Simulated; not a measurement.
# Li2Co2F8, PBE +U: a self-consistent calculation at fixed positions

Program: an electronic-structure code (development build), plane waves with its own PAW datasets. The cell matches entry 1000261 of the Crystallography Open Database, at 1.041 times its volume per atom.

## Input

Lengths are in Å, energies in eV and positions fractional. Keys for the starting density, mixing and convergence are left out.

```yaml
crystal:
  lattice:
    - [5.50273253, 0.0, 0.0]
    - [0.0, 4.70878074, 0.0]
    - [-2.30428445, 0.0, 5.11676291]
  atoms:
    - { symbol: Li, position: [0.5, 0.5, 0.0] }
    - { symbol: Li, position: [0.5, 0.0, 0.5] }
    - { symbol: Co, position: [0.0, 0.0, 0.0], spin: 3.0 }
    - { symbol: Co, position: [0.0, 0.5, 0.5], spin: -3.0 }
    - { symbol: F, position: [0.8532, 0.7924, 0.6668] }
    - { symbol: F, position: [0.1468, 0.2924, 0.8332] }
    - { symbol: F, position: [0.1468, 0.2076, 0.3332] }
    - { symbol: F, position: [0.8532, 0.7076, 0.1668] }
    - { symbol: F, position: [0.3249, 0.6844, 0.6239] }
    - { symbol: F, position: [0.6751, 0.1844, 0.8761] }
    - { symbol: F, position: [0.6751, 0.3156, 0.3761] }
    - { symbol: F, position: [0.3249, 0.8156, 0.1239] }
kpoints:
  mp_grid: { grid: [4, 4, 4], shift: [0.5, 0.5, 0.0] }
magnetization:
  spin_polarized: true
scf:
  occupations: { method: fermi_dirac }
hamiltonian:
  pseudopotentials: { kind: paw }
  xc: pbe
  hubbard:
    projectors: all-electron-ortho-atomic
    sites: [{ species: Co, l: d, u: 2.66, j: 0.59 }]
basis:
  ecutwfc: 420
```

## Result

- Free energy: -17131.1235 eV per cell, -1427.5936 eV per atom (its zero depends on the PAW datasets)
- Energy extrapolated to zero smearing: -17131.1231 eV per cell
- Valence electrons: 96
- k-points at the start of the run: 32
- Spin: collinear
- Total spin moment of the cell: about 0.0 μB

Electrons near each atom are the smooth valence density's integral over a sphere (radii in Å: Li 1.40, Co 1.39, F 0.96). The spheres may overlap, only waves up to 11 Å⁻¹ are summed, and the values aren't ionic charges. The spin moments are the program's own, from other spheres that don't overlap.

| Atom | Electrons | Spin moment, μB |
|---|---|---|
| Li 1 | 3.23 | 0.00 |
| Li 2 | 3.23 | 0.00 |
| Co 3 | 17.01 | 2.96 |
| Co 4 | 17.01 | -2.96 |
| F 5 | 6.73 | 0.01 |
| F 6 | 6.73 | -0.01 |
| F 7 | 6.73 | 0.01 |
| F 8 | 6.73 | -0.01 |
| F 9 | 6.70 | -0.18 |
| F 10 | 6.70 | 0.18 |
| F 11 | 6.70 | -0.18 |
| F 12 | 6.70 | 0.18 |

Long-wave Fourier components of the smooth valence density, as its integral over the cell times exp(-iG·r), in electrons:

| h k l | d, Å | Re | Im |
|---|---|---|---|
| 1 0 0 | 5.017 | 28.5 | 0.00 |
| 0 1 1 | 3.465 | 25.6 | 0.00 |
| 0 1 -1 | 3.465 | 25.6 | 0.00 |
| 1 1 0 | 3.433 | 1.09 | 0.00 |
| 1 -1 0 | 3.433 | -1.09 | 0.00 |
| 1 1 -1 | 3.314 | 34.4 | 0.00 |
| 1 -1 -1 | 3.314 | 34.4 | 0.00 |
| 1 0 -2 | 2.789 | 17.7 | 0.00 |
| 0 0 2 | 2.558 | 16.2 | 0.00 |
| 1 1 1 | 2.540 | 13.1 | 0.00 |
| 1 -1 1 | 2.540 | 13.1 | 0.00 |
| 2 0 0 | 2.509 | 8.80 | 0.00 |
| 1 1 -2 | 2.400 | 5.83 | 0.00 |
| 1 -1 -2 | 2.400 | -5.83 | 0.00 |

This state isn't known to be the ground state.
